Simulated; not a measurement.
# Ru2Hg2, PBE: a self-consistent calculation at fixed positions

Program: an electronic-structure code (development build), plane waves with its own PAW datasets. The cell is a known structure type with other elements put in, then strained and with its atoms displaced. It was generated, and needn't be a real material.

## Input

Lengths are in Å, energies in eV and positions fractional. Keys for the starting density, mixing and convergence are left out.

```yaml
crystal:
  lattice:
    - [4.397394, 0.000336, -0.018807]
    - [0.000336, 4.453321, 0.016233]
    - [-0.013994, 0.012079, 3.257945]
  atoms:
    - { symbol: Ru, position: [0.982853, 0.526256, 0.509128] }
    - { symbol: Ru, position: [0.498415, 0.0023, 0.501916] }
    - { symbol: Hg, position: [0.012172, 0.0156, 0.998833] }
    - { symbol: Hg, position: [0.504463, 0.507276, 0.973102] }
kpoints:
  mp_grid: { grid: [4, 4, 6], shift: [0.5, 0.5, 0.5] }
magnetization:
  spin_polarized: false
scf:
  occupations: { method: gaussian, width: 0.1675 }
  lower_state_search: "off"
hamiltonian:
  pseudopotentials: { kind: paw }
  xc: pbe
basis:
  ecutwfc: 420
```

## Result

- Free energy: -39381.0767 eV per cell, -9845.2692 eV per atom (its zero depends on the PAW datasets)
- Energy extrapolated to zero smearing: -39381.0243 eV per cell
- Valence electrons: 72
- k-points at the start of the run: 48
- Spin: not polarised

Electrons near each atom are the smooth valence density's integral over a sphere (radii in Å: Ru 1.40, Hg 1.40). The spheres may overlap, only waves up to 11 Å⁻¹ are summed, and the values aren't ionic charges.

| Atom | Electrons |
|---|---|
| Ru 1 | 15.13 |
| Ru 2 | 15.12 |
| Hg 3 | 18.93 |
| Hg 4 | 18.94 |

Long-wave Fourier components of the smooth valence density, as its integral over the cell times exp(-iG·r), in electrons:

| h k l | d, Å | Re | Im |
|---|---|---|---|
| 0 1 0 | 4.453 | 0.11 | 1.06 |
| 1 0 0 | 4.397 | -0.11 | 0.46 |
| 0 0 1 | 3.258 | 5.69 | 3.06 |
| 1 1 0 | 3.129 | 5.55 | -2.58 |
| 1 -1 0 | 3.129 | 6.13 | -2.45 |
| 0 1 1 | 2.639 | -0.17 | -4.02 |
| 1 0 -1 | 2.628 | 0.29 | 0.03 |
| 0 1 -1 | 2.620 | 0.14 | 0.30 |
| 1 0 1 | 2.607 | 0.09 | -2.74 |
| 1 -1 -1 | 2.269 | 32.1 | 1.26 |
| 1 1 -1 | 2.258 | 31.9 | -3.83 |
| 1 1 1 | 2.256 | 32.1 | -1.57 |
| 1 -1 1 | 2.244 | 31.7 | 3.52 |
| 0 2 0 | 2.227 | 31.1 | -4.99 |

This state isn't known to be the ground state.
